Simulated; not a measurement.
# C5NH5F2, a composed functional: a self-consistent calculation at fixed positions

Program: an electronic-structure code (development build), plane waves with its own PAW datasets. The system is an isolated atom, molecule or cluster in a periodic box.

## Input

Lengths are in Å, energies in eV and positions fractional. Keys for the starting density, mixing and convergence are left out.

```yaml
crystal:
  lattice:
    - [15.217905, 0.0, 0.0]
    - [0.0, 14.821253, 0.0]
    - [0.0, 0.0, 16.398873]
  atoms:
    - { symbol: C, position: [0.503804536, 0.456221279, 0.551023117] }
    - { symbol: C, position: [0.549089783, 0.45594281, 0.471303188] }
    - { symbol: C, position: [0.51724133, 0.537386626, 0.423784466] }
    - { symbol: C, position: [0.438110575, 0.537691868, 0.389793563] }
    - { symbol: C, position: [0.532805534, 0.537968207, 0.599620245] }
    - { symbol: "N", position: [0.550949361, 0.599680402, 0.644099899] }
    - { symbol: H, position: [0.433203541, 0.461950098, 0.545052077] }
    - { symbol: H, position: [0.518293048, 0.394409537, 0.583789838] }
    - { symbol: H, position: [0.616480674, 0.464034171, 0.480468069] }
    - { symbol: H, position: [0.53939771, 0.393783198, 0.440271367] }
    - { symbol: F, position: [0.567656447, 0.606216802, 0.409794509] }
    - { symbol: F, position: [0.383519326, 0.466705267, 0.405767693] }
    - { symbol: H, position: [0.416242366, 0.58705758, 0.355900101] }
kpoints:
  mp_grid: { grid: [1, 1, 1], shift: [0.0, 0.0, 0.0] }
magnetization:
  spin_polarized: false
scf:
  occupations: { method: fixed }
  lower_state_search: "off"
hamiltonian:
  pseudopotentials: { kind: paw }
  xc: { exchange: rpw86, correlation: none }
basis:
  ecutwfc: 420
```

## Result

- Free energy: -3314.9356 eV per cell, -254.9950 eV per atom (its zero depends on the PAW datasets)
- Valence electrons: 44
- k-points at the start of the run: 1
- Spin: not polarised

Electrons near each atom are the smooth valence density's integral over a sphere (radii in Å: C 1.06, N 1.02, H 0.66, F 0.96). The spheres may overlap, only waves up to 11 Å⁻¹ are summed, and the values aren't ionic charges.

| Atom | Electrons |
|---|---|
| C 1 | 4.70 |
| C 2 | 4.82 |
| C 3 | 5.20 |
| C 4 | 5.01 |
| C 5 | 4.65 |
| N 6 | 5.09 |
| H 7 | 0.89 |
| H 8 | 0.89 |
| H 9 | 0.95 |
| H 10 | 0.92 |
| F 11 | 6.87 |
| F 12 | 6.79 |
| H 13 | 1.03 |

Long-wave Fourier components of the smooth valence density, as its integral over the cell times exp(-iG·r), in electrons:

| h k l | d, Å | Re | Im |
|---|---|---|---|
| 0 0 1 | 16.399 | -36.1 | -5.55 |
| 1 0 0 | 15.218 | -39.4 | 0.96 |
| 0 1 0 | 14.821 | -39.3 | 5.40 |
| 1 0 1 | 11.155 | 28.9 | 3.18 |
| 1 0 -1 | 11.155 | 35.8 | -5.00 |
| 0 1 1 | 10.996 | 32.6 | 1.99 |
| 0 1 -1 | 10.996 | 32.2 | -8.57 |
| 1 1 0 | 10.618 | 32.3 | -5.18 |
| 1 -1 0 | 10.618 | 38.0 | 5.09 |
| 1 1 1 | 8.913 | -23.7 | -0.37 |
| 1 1 -1 | 8.913 | -30.0 | 7.07 |
| 1 -1 1 | 8.913 | -27.5 | -7.07 |
| 1 -1 -1 | 8.913 | -34.7 | 1.13 |
| 0 0 2 | 8.199 | 17.1 | 10.4 |

This state isn't known to be the ground state.
